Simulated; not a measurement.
# Ag2EuSi2, PBE: a self-consistent calculation at fixed positions

Program: an electronic-structure code (development build), plane waves with its own PAW datasets. The cell is strained, with displaced atoms. It was generated, and needn't be a real material.

## Input

Lengths are in Å, energies in eV and positions fractional. Keys for the starting density, mixing and convergence are left out.

```yaml
crystal:
  lattice:
    - [0.000709, 4.179138, -0.071659]
    - [4.146655, 0.000709, -0.019735]
    - [2.100043, 2.185641, -5.664805]
  atoms:
    - { symbol: Ag, position: [0.765919, 0.231436, 0.464482] }
    - { symbol: Ag, position: [0.197668, 0.77374, 0.524993] }
    - { symbol: Eu, position: [0.03017, 0.021258, 0.000922] }
    - { symbol: Si, position: [0.458104, 0.420023, 0.273598] }
    - { symbol: Si, position: [0.583032, 0.541712, 0.820043] }
kpoints:
  mp_grid: { grid: [5, 5, 3], shift: [0.5, 0.0, 0.0] }
magnetization:
  spin_polarized: false
scf:
  occupations: { method: fermi_dirac }
  lower_state_search: "off"
hamiltonian:
  pseudopotentials: { kind: paw }
  xc: pbe
basis:
  ecutwfc: 420
```

## Result

- Free energy: -25212.8830 eV per cell, -5042.5766 eV per atom (its zero depends on the PAW datasets)
- Energy extrapolated to zero smearing: -25212.4605 eV per cell
- Valence electrons: 63
- k-points at the start of the run: 38
- Spin: not polarised

Electrons near each atom are the smooth valence density's integral over a sphere (radii in Å: Ag 1.40, Eu 1.40, Si 1.40). The spheres may overlap, only waves up to 11 Å⁻¹ are summed, and the values aren't ionic charges.

| Atom | Electrons |
|---|---|
| Ag 1 | 18.43 |
| Ag 2 | 18.26 |
| Eu 3 | 14.75 |
| Si 4 | 3.85 |
| Si 5 | 3.26 |

Long-wave Fourier components of the smooth valence density, as the integral over the cell of the density times exp(-iG·r), in electrons:

| h k l | d, Å | Re | Im |
|---|---|---|---|
| 0 0 1 | 5.617 | -18.0 | -1.40 |
| 1 0 1 | 3.960 | 9.10 | -1.58 |
| 0 1 1 | 3.902 | 0.37 | -1.51 |
| 0 1 0 | 3.878 | 12.0 | -2.04 |
| 1 0 0 | 3.872 | 14.2 | -1.05 |
| 1 1 1 | 2.943 | -14.2 | -6.77 |
| 1 -1 0 | 2.943 | -11.9 | -4.12 |
| 1 0 2 | 2.837 | 6.02 | -3.52 |
| 0 0 2 | 2.808 | 29.8 | 2.40 |
| 0 1 2 | 2.792 | 21.8 | -1.31 |
| 0 1 -1 | 2.766 | 10.5 | -1.10 |
| 1 0 -1 | 2.742 | -0.26 | -2.32 |
| 1 1 2 | 2.640 | 28.8 | 1.21 |
| 1 -1 1 | 2.625 | 30.6 | 3.07 |

This state isn't known to be the ground state. Spin polarisation was switched off, and a magnetic state may lie much lower.
